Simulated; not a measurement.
# Cu4S4, r2SCAN: a self-consistent calculation at fixed positions

Program: an electronic-structure code (development build), plane waves with its own PAW datasets. The cell is a known structure type with other elements put in, at an estimated volume. It was generated, and needn't be a real material.

## Input

Lengths are in Å, energies in eV and positions fractional. Keys for the starting density, mixing and convergence are left out.

```yaml
crystal:
  lattice:
    - [1.73628727, 3.0073403, 0.0]
    - [5.2088618, -3.0073403, 0.0]
    - [0.0, 0.0, 5.38147475]
  atoms:
    - { symbol: Cu, position: [0.0, 0.0, 0.0], spin: 1.0 }
    - { symbol: Cu, position: [0.5, 0.5, 0.0], spin: 1.0 }
    - { symbol: Cu, position: [0.0, 0.0, 0.5], spin: 1.0 }
    - { symbol: Cu, position: [0.5, 0.5, 0.5], spin: 1.0 }
    - { symbol: S, position: [0.0, 0.3333, 0.25] }
    - { symbol: S, position: [0.5, 0.8333, 0.25] }
    - { symbol: S, position: [0.49995, 0.16665, 0.75] }
    - { symbol: S, position: [0.99995, 0.66665, 0.75] }
kpoints:
  mp_grid: { grid: [5, 3, 4], shift: [0.5, 0.5, 0.0] }
magnetization:
  spin_polarized: true
scf:
  occupations: { method: fermi_dirac }
hamiltonian:
  pseudopotentials: { kind: paw }
  xc: r2scan
total_charge: 1
basis:
  ecutwfc: 500
```

## Result

- Free energy: -30161.0642 eV per cell, -3770.1330 eV per atom (its zero depends on the PAW datasets)
- Energy extrapolated to zero smearing: -30160.9732 eV per cell
- Valence electrons: 99
- k-points at the start of the run: 24
- Spin: collinear, with every site's spin moment under 0.01 μB

Electrons near each atom are the smooth valence density's integral over a sphere (radii in Å: Cu 1.40, S 1.32). The spheres may overlap, only waves up to 11 Å⁻¹ are summed, and the values aren't ionic charges.

| Atom | Electrons |
|---|---|
| Cu 1 | 18.65 |
| Cu 2 | 18.65 |
| Cu 3 | 18.65 |
| Cu 4 | 18.65 |
| S 5 | 5.35 |
| S 6 | 5.35 |
| S 7 | 5.35 |
| S 8 | 5.35 |

Long-wave Fourier components of the smooth valence density, as its integral over the cell times exp(-iG·r), in electrons:

| h k l | d, Å | Re | Im |
|---|---|---|---|
| 1 -1 0 | 3.007 | 52.9 | 0.00 |
| 1 1 0 | 3.007 | 52.9 | 0.00 |
| 0 2 0 | 3.007 | 52.9 | 0.00 |
| 0 0 2 | 2.691 | 46.8 | 0.00 |
| 1 -1 1 | 2.625 | 6.83 | 0.00 |
| 1 -1 -1 | 2.625 | -6.83 | 0.00 |
| 1 1 1 | 2.625 | -6.83 | 0.00 |
| 1 1 -1 | 2.625 | 6.83 | 0.00 |
| 0 2 1 | 2.625 | 6.82 | 0.00 |
| 0 2 -1 | 2.625 | -6.82 | 0.00 |
| 1 -1 2 | 2.005 | 47.1 | 0.00 |
| 1 -1 -2 | 2.005 | 47.1 | 0.00 |
| 1 1 2 | 2.005 | 47.1 | 0.00 |
| 1 1 -2 | 2.005 | 47.1 | 0.00 |

This state isn't known to be the ground state.
